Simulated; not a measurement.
# Be6Ce2, LDA: a self-consistent calculation at fixed positions

Program: an electronic-structure code (development build), plane waves with its own PAW datasets. The cell is a known structure type with other elements put in, at an estimated volume. It was generated, and needn't be a real material.

## Input

Lengths are in Å, energies in eV and positions fractional. Keys for the starting density, mixing and convergence are left out.

```yaml
crystal:
  lattice:
    - [3.72811317, 0.0, 3.72811317]
    - [0.0, 3.72811317, 0.0]
    - [3.72811317, 0.0, -3.72811317]
  atoms:
    - { symbol: Be, position: [0.25, 0.5, 0.75] }
    - { symbol: Be, position: [0.75, 0.5, 0.25] }
    - { symbol: Be, position: [0.0, 0.0, 0.5] }
    - { symbol: Be, position: [0.5, 0.0, 0.0] }
    - { symbol: Be, position: [0.25, 0.5, 0.25] }
    - { symbol: Be, position: [0.75, 0.5, 0.75] }
    - { symbol: Ce, position: [0.0, 0.0, 0.0] }
    - { symbol: Ce, position: [0.5, 0.0, 0.5] }
kpoints:
  mp_grid: { grid: [4, 5, 4], shift: [0.5, 0.0, 0.5] }
magnetization:
  spin_polarized: true
  magnetic_field: 28.85
scf:
  occupations: { method: fermi_dirac }
hamiltonian:
  pseudopotentials: { kind: paw }
  xc: lda
basis:
  ecutwfc: 420
```

## Result

- Free energy: -13317.6308 eV per cell, -1664.7038 eV per atom (its zero depends on the PAW datasets)
- Energy extrapolated to zero smearing: -13317.4823 eV per cell
- Valence electrons: 36
- k-points at the start of the run: 9
- Spin: collinear, with every site's spin moment under 0.01 μB

Electrons near each atom are the smooth valence density's integral over a sphere (radii in Å: Be 1.31, Ce 1.40). The spheres may overlap, only waves up to 11 Å⁻¹ are summed, and the values aren't ionic charges.

| Atom | Electrons |
|---|---|
| Be 1 | 1.95 |
| Be 2 | 1.95 |
| Be 3 | 1.95 |
| Be 4 | 1.95 |
| Be 5 | 1.95 |
| Be 6 | 1.95 |
| Ce 7 | 9.82 |
| Ce 8 | 9.82 |

Long-wave Fourier components of the smooth valence density, as its integral over the cell times exp(-iG·r), in electrons:

| h k l | d, Å | Re | Im |
|---|---|---|---|
| 0 1 0 | 3.728 | 10.8 | 0.00 |
| 1 0 1 | 3.728 | 10.8 | 0.00 |
| 1 0 -1 | 3.728 | 10.8 | 0.00 |
| 0 0 2 | 2.636 | 6.23 | 0.00 |
| 1 1 1 | 2.636 | 6.23 | 0.00 |
| 1 1 -1 | 2.636 | 6.23 | 0.00 |
| 1 -1 1 | 2.636 | 6.23 | 0.00 |
| 1 -1 -1 | 2.636 | 6.23 | 0.00 |
| 2 0 0 | 2.636 | 6.23 | 0.00 |
| 0 1 2 | 2.152 | 4.32 | 0.00 |
| 0 1 -2 | 2.152 | 4.32 | 0.00 |
| 2 1 0 | 2.152 | 4.32 | 0.00 |
| 2 -1 0 | 2.152 | 4.32 | 0.00 |
| 0 2 0 | 1.864 | 1.78 | 0.00 |

This state isn't known to be the ground state. An open f shell has many self-consistent states, and a run often ends in a higher one.
